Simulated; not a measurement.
# CaPd, PBEsol: a self-consistent calculation at fixed positions

Program: an electronic-structure code (development build), plane waves with its own PAW datasets. The system is an isolated atom, molecule or cluster in a periodic box.

## Input

Lengths are in Å, energies in eV and positions fractional. Keys for the starting density, mixing and convergence are left out.

```yaml
crystal:
  lattice:
    - [14.112729, 0.0, 0.0]
    - [0.0, 12.638564, 0.0]
    - [0.0, 0.0, 12.320469]
  atoms:
    - { symbol: Ca, position: [0.264752, 0.179469, 0.175863] }
    - { symbol: Pd, position: [0.071813, 0.979329, 0.224826] }
kpoints:
  mp_grid: { grid: [1, 1, 1], shift: [0.0, 0.0, 0.0] }
magnetization:
  spin_polarized: false
scf:
  occupations: { method: fermi_dirac, width: 0.0417 }
  lower_state_search: "off"
hamiltonian:
  pseudopotentials: { kind: paw }
  xc: pbesol
basis:
  ecutwfc: 420
```

## Result

- Free energy: -8694.7403 eV per cell, -4347.3701 eV per atom (its zero depends on the PAW datasets)
- Energy extrapolated to zero smearing: -8694.7400 eV per cell
- Valence electrons: 28
- k-points at the start of the run: 1
- Spin: not polarised

Electrons near each atom are the smooth valence density's integral over a sphere (radii in Å: Ca 1.40, Pd 1.40). The spheres may overlap, only waves up to 11 Å⁻¹ are summed, and the values aren't ionic charges.

| Atom | Electrons |
|---|---|
| Ca 1 | 8.20 |
| Pd 2 | 16.98 |

Long-wave Fourier components of the smooth valence density, as its integral over the cell times exp(-iG·r), in electrons:

| h k l | d, Å | Re | Im |
|---|---|---|---|
| 1 0 0 | 14.113 | 15.2 | -17.2 |
| 0 1 0 | 12.639 | 21.6 | -6.14 |
| 0 0 1 | 12.320 | 6.96 | -25.8 |
| 1 1 0 | 9.415 | 8.05 | -8.71 |
| 1 -1 0 | 9.415 | 22.2 | -14.1 |
| 1 0 1 | 9.281 | -13.3 | -19.8 |
| 1 0 -1 | 9.281 | 17.5 | 9.44 |
| 0 1 1 | 8.822 | -0.58 | -23.5 |
| 0 1 -1 | 8.822 | 9.39 | 17.0 |
| 1 1 1 | 7.481 | -9.07 | -10.8 |
| 1 1 -1 | 7.481 | 6.96 | 6.41 |
| 1 -1 1 | 7.481 | -7.50 | -23.9 |
| 1 -1 -1 | 7.481 | 18.5 | 17.0 |
| 2 0 0 | 7.056 | 1.98 | -11.6 |

This state isn't known to be the ground state.
